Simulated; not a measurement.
# Al4YClSb2, r2SCAN: a self-consistent calculation at fixed positions

Program: an electronic-structure code (development build), plane waves with its own PAW datasets. The cell is a known structure type with other elements put in, at an estimated volume. It was generated, and needn't be a real material.

## Input

Lengths are in Å, energies in eV and positions fractional. Keys for the starting density, mixing and convergence are left out.

```yaml
crystal:
  lattice:
    - [4.001672, 0.0, 0.0]
    - [0.0, 4.001672, 0.0]
    - [0.0, 0.0, 9.236706]
  atoms:
    - { symbol: Al, position: [0.5, 0.0, 0.846] }
    - { symbol: Al, position: [0.0, 0.5, 0.846] }
    - { symbol: Al, position: [0.5, 0.0, 0.154] }
    - { symbol: Al, position: [0.0, 0.5, 0.154] }
    - { symbol: "Y", position: [0.0, 0.0, 0.0] }
    - { symbol: Cl, position: [0.0, 0.0, 0.5] }
    - { symbol: Sb, position: [0.5, 0.5, 0.7193] }
    - { symbol: Sb, position: [0.5, 0.5, 0.2807] }
kpoints:
  mp_grid: { grid: [5, 5, 2], shift: [0.0, 0.0, 0.0] }
magnetization:
  spin_polarized: false
scf:
  occupations: { method: fermi_dirac, width: 0.0105 }
  lower_state_search: "off"
hamiltonian:
  pseudopotentials: { kind: paw }
  xc: r2scan
basis:
  ecutwfc: 500
```

## Result

- Free energy: -20090.2828 eV per cell, -2511.2854 eV per atom (its zero depends on the PAW datasets)
- Energy extrapolated to zero smearing: -20090.2809 eV per cell
- Valence electrons: 60
- k-points at the start of the run: 12
- Spin: not polarised

Electrons near each atom are the smooth valence density's integral over a sphere (radii in Å: Al 1.40, Y 1.40, Cl 1.28, Sb 1.40). The spheres may overlap, only waves up to 11 Å⁻¹ are summed, and the values aren't ionic charges.

| Atom | Electrons |
|---|---|
| Al 1 | 2.98 |
| Al 2 | 2.98 |
| Al 3 | 2.98 |
| Al 4 | 2.98 |
| Y 5 | 10.12 |
| Cl 6 | 6.16 |
| Sb 7 | 13.67 |
| Sb 8 | 13.67 |

Long-wave Fourier components of the smooth valence density, as its integral over the cell times exp(-iG·r), in electrons:

| h k l | d, Å | Re | Im |
|---|---|---|---|
| 0 0 1 | 9.237 | 3.88 | 0.00 |
| 0 0 2 | 4.618 | -10.3 | 0.00 |
| 0 1 0 | 4.002 | -9.56 | 0.00 |
| 1 0 0 | 4.002 | -9.56 | 0.00 |
| 0 1 1 | 3.672 | 6.05 | 0.00 |
| 0 1 -1 | 3.672 | 6.05 | 0.00 |
| 1 0 1 | 3.672 | 6.05 | 0.00 |
| 1 0 -1 | 3.672 | 6.05 | 0.00 |
| 0 0 3 | 3.079 | 9.30 | 0.00 |
| 0 1 2 | 3.024 | 25.6 | 0.00 |
| 0 1 -2 | 3.024 | 25.6 | 0.00 |
| 1 0 2 | 3.024 | 25.6 | 0.00 |
| 1 0 -2 | 3.024 | 25.6 | 0.00 |
| 1 1 0 | 2.830 | 23.6 | 0.00 |

This state isn't known to be the ground state.
